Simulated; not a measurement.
# Ge2TmPt2, r2SCAN: a self-consistent calculation at fixed positions

Program: an electronic-structure code (development build), plane waves with its own PAW datasets. The cell is a known structure type with other elements put in, then strained and with its atoms displaced. It was generated, and needn't be a real material.

## Input

Lengths are in Å, energies in eV and positions fractional. Keys for the starting density, mixing and convergence are left out.

```yaml
crystal:
  lattice:
    - [-0.001723, 4.025692, -2.9e-05]
    - [4.030901, -0.001723, -0.000805]
    - [2.015656, 2.012023, -5.354254]
  atoms:
    - { symbol: Ge, position: [0.381285, 0.383394, 0.247474] }
    - { symbol: Ge, position: [0.640051, 0.62345, 0.75273] }
    - { symbol: Tm, position: [0.031258, 0.040514, 0.978094] }
    - { symbol: Pt, position: [0.759918, 0.234805, 0.505111] }
    - { symbol: Pt, position: [0.253182, 0.766429, 0.504958] }
kpoints:
  mp_grid: { grid: [5, 5, 4], shift: [0.0, 0.0, 0.5] }
magnetization:
  spin_polarized: false
scf:
  occupations: { method: gaussian, width: 0.0827 }
  lower_state_search: standard
hamiltonian:
  pseudopotentials: { kind: paw }
  xc: r2scan
basis:
  ecutwfc: 500
```

## Result

- Free energy: -46604.6804 eV per cell, -9320.9361 eV per atom (its zero depends on the PAW datasets)
- Energy extrapolated to zero smearing: -46604.6514 eV per cell
- Valence electrons: 87
- k-points at the start of the run: 50
- Spin: not polarised

Electrons near each atom are the smooth valence density's integral over a sphere (radii in Å: Ge 1.40, Tm 1.40, Pt 1.40). The spheres may overlap, only waves up to 11 Å⁻¹ are summed, and the values aren't ionic charges.

| Atom | Electrons |
|---|---|
| Ge 1 | 13.49 |
| Ge 2 | 13.63 |
| Tm 3 | 20.89 |
| Pt 4 | 17.39 |
| Pt 5 | 17.39 |

Long-wave Fourier components of the smooth valence density, as its integral over the cell times exp(-iG·r), in electrons:

| h k l | d, Å | Re | Im |
|---|---|---|---|
| 0 0 1 | 5.354 | -10.3 | 3.71 |
| 0 1 1 | 3.773 | -0.11 | -1.66 |
| 0 1 0 | 3.772 | 3.89 | -4.15 |
| 1 0 1 | 3.768 | 1.13 | 0.08 |
| 1 0 0 | 3.768 | 3.02 | -2.49 |
| 1 -1 0 | 2.850 | 13.4 | 0.81 |
| 1 1 1 | 2.847 | 12.6 | -4.81 |
| 0 0 2 | 2.677 | 15.3 | 2.80 |
| 0 1 2 | 2.673 | 29.3 | -0.12 |
| 0 1 -1 | 2.672 | 23.7 | -5.95 |
| 1 0 2 | 2.671 | 27.0 | 0.30 |
| 1 0 -1 | 2.671 | 26.3 | -5.68 |
| 1 -1 -1 | 2.516 | 31.2 | -1.19 |
| 1 -1 1 | 2.515 | 33.0 | 1.45 |

This state isn't known to be the ground state.
